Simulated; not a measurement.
# NaScSe2Si, r2SCAN: a self-consistent calculation at fixed positions

Program: an electronic-structure code (development build), plane waves with its own PAW datasets. The cell is a crystal's, with a point defect. It was generated, and needn't be a real material.

## Input

Lengths are in Å, energies in eV and positions fractional. Keys for the starting density, mixing and convergence are left out.

```yaml
crystal:
  lattice:
    - [4.289686, -0.071407, 0.004503]
    - [-2.206683, 3.817308, -0.090077]
    - [-2.157444, 1.1158, 7.5852]
  atoms:
    - { symbol: Na, position: [0.001762, 0.986965, 0.002295] }
    - { symbol: Sc, position: [0.500463, 0.506466, 0.495133] }
    - { symbol: Se, position: [0.242584, 0.754411, 0.725331] }
    - { symbol: Se, position: [0.741305, 0.242101, 0.275] }
    - { symbol: Si, position: [0.891426, 0.059653, 0.678691] }
kpoints:
  mp_grid: { grid: [5, 5, 3], shift: [0.0, 0.5, 0.5] }
magnetization:
  spin_polarized: true
scf:
  occupations: { method: gaussian, width: 0.1295 }
hamiltonian:
  pseudopotentials: { kind: paw }
  xc: r2scan
basis:
  ecutwfc: 500
```

## Result

- Free energy: -15227.0946 eV per cell, -3045.4189 eV per atom (its zero depends on the PAW datasets)
- Energy extrapolated to zero smearing: -15227.0843 eV per cell
- Valence electrons: 56
- k-points at the start of the run: 38
- Spin: collinear
- Total spin moment of the cell: about 0.0 μB

Electrons near each atom are the smooth valence density's integral over a sphere (radii in Å: Na 1.40, Sc 1.40, Se 1.40, Si 1.40). The spheres may overlap, only waves up to 11 Å⁻¹ are summed, and the values aren't ionic charges. The spin moments are the program's own, from other spheres that don't overlap.

| Atom | Electrons | Spin moment, μB |
|---|---|---|
| Na 1 | 8.31 | 0.00 |
| Sc 2 | 9.36 | -0.01 |
| Se 3 | 15.14 | 0.00 |
| Se 4 | 14.99 | 0.00 |
| Si 5 | 3.45 | 0.00 |

Long-wave Fourier components of the smooth valence density, as its integral over the cell times exp(-iG·r), in electrons:

| h k l | d, Å | Re | Im |
|---|---|---|---|
| 0 0 1 | 7.611 | -7.49 | 2.44 |
| 0 0 2 | 3.805 | -10.3 | -1.08 |
| 0 1 0 | 3.755 | 2.48 | 0.16 |
| 1 -1 -1 | 3.717 | 3.81 | -2.14 |
| 1 0 0 | 3.618 | 1.12 | 1.14 |
| 1 -1 0 | 3.617 | -9.11 | 0.11 |
| 0 1 1 | 3.537 | -9.89 | 1.74 |
| 1 0 -1 | 3.523 | -9.11 | -3.00 |
| 0 1 -1 | 3.220 | 34.8 | -0.48 |
| 1 -1 -2 | 3.119 | 33.4 | 0.22 |
| 1 0 1 | 3.061 | 33.8 | 1.51 |
| 1 -1 1 | 2.949 | 3.39 | -0.80 |
| 1 0 -2 | 2.895 | 6.10 | 0.99 |
| 0 1 2 | 2.846 | 5.47 | -0.10 |

This state isn't known to be the ground state.
